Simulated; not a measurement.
# LaF6Pd, PBE with spin-orbit coupling: a self-consistent calculation at fixed positions

Program: an electronic-structure code (development build), plane waves with its own PAW datasets. The cell is a known structure type with other elements put in, then strained and with its atoms displaced. It was generated, and needn't be a real material.

## Input

Lengths are in Å, energies in eV and positions fractional. Keys for the starting density, mixing and convergence are left out.

```yaml
crystal:
  lattice:
    - [2.479482, 4.752805, 0.006329]
    - [-2.716077, 4.889403, -0.001489]
    - [-2.629886, 1.677949, 5.013496]
  atoms:
    - { symbol: La, position: [0.500881, 0.005269, 0.509477] }
    - { symbol: F, position: [0.235676, 0.855447, 0.783904] }
    - { symbol: F, position: [0.90119, 0.458094, 0.782801] }
    - { symbol: F, position: [0.639974, 0.127848, 0.784132] }
    - { symbol: F, position: [0.756906, 0.151355, 0.207029] }
    - { symbol: F, position: [0.09556, 0.533659, 0.20749] }
    - { symbol: F, position: [0.369716, 0.884552, 0.212106] }
    - { symbol: Pd, position: [0.004145, 0.018343, 0.984939], spin: 1, spin_axis: [-0.47757, -0.85913, -0.1839] }
kpoints:
  mp_grid: { grid: [4, 5, 4], shift: [0.0, 0.0, 0.5] }
magnetization:
  noncollinear: true
  spin_orbit: true
scf:
  occupations: { method: fermi_dirac }
hamiltonian:
  pseudopotentials: { kind: paw_fr }
  xc: pbe
basis:
  ecutwfc: 420
```

## Result

- Free energy: -18083.9914 eV per cell, -2260.4989 eV per atom (its zero depends on the PAW datasets)
- Energy extrapolated to zero smearing: -18083.9661 eV per cell
- Valence electrons: 71
- k-points at the start of the run: 80
- Spin: spinor wavefunctions
- Total spin moment of the cell: about (0.4, -0.8, 0.5) μB

Electrons near each atom are the smooth valence density's integral over a sphere (radii in Å: La 1.40, F 0.96, Pd 1.40). The spheres may overlap, only waves up to 11 Å⁻¹ are summed, and the values aren't ionic charges. The spin moments are the program's own, under a smooth weight round each atom that overlaps its neighbours', so an atom can show some of a neighbour's spin and they needn't add up to the total.

| Atom | Electrons | Spin moment (x, y, z), μB |
|---|---|---|
| La 1 | 8.27 | 0.01, -0.02, 0.01 |
| F 2 | 6.78 | 0.01, -0.03, 0.02 |
| F 3 | 6.77 | 0.06, -0.12, 0.07 |
| F 4 | 6.73 | 0.04, -0.06, 0.04 |
| F 5 | 6.74 | 0.01, -0.02, 0.01 |
| F 6 | 6.70 | 0.04, -0.08, 0.05 |
| F 7 | 6.71 | 0.04, -0.07, 0.04 |
| Pd 8 | 18.02 | 0.25, -0.48, 0.28 |

Long-wave Fourier components of the smooth valence density, as its integral over the cell times exp(-iG·r), in electrons:

| h k l | d, Å | Re | Im |
|---|---|---|---|
| 0 0 1 | 5.017 | 16.8 | 1.96 |
| 1 1 0 | 4.586 | 10.3 | -2.06 |
| 0 1 1 | 4.457 | 10.3 | -0.02 |
| 1 0 0 | 4.293 | 10.5 | 0.04 |
| 1 1 1 | 4.059 | 23.7 | 0.23 |
| 0 1 0 | 3.971 | 23.4 | -2.56 |
| 1 0 -1 | 3.841 | 23.5 | -1.71 |
| 1 1 -1 | 2.963 | 12.4 | -3.37 |
| 0 1 2 | 2.927 | 12.0 | 0.85 |
| 1 0 1 | 2.884 | 11.9 | 1.04 |
| 1 2 1 | 2.795 | -0.16 | -2.44 |
| 2 1 0 | 2.671 | -0.44 | -1.27 |
| 1 -1 -1 | 2.595 | -2.03 | 0.36 |
| 1 1 2 | 2.554 | 6.55 | 1.80 |

This state isn't known to be the ground state.
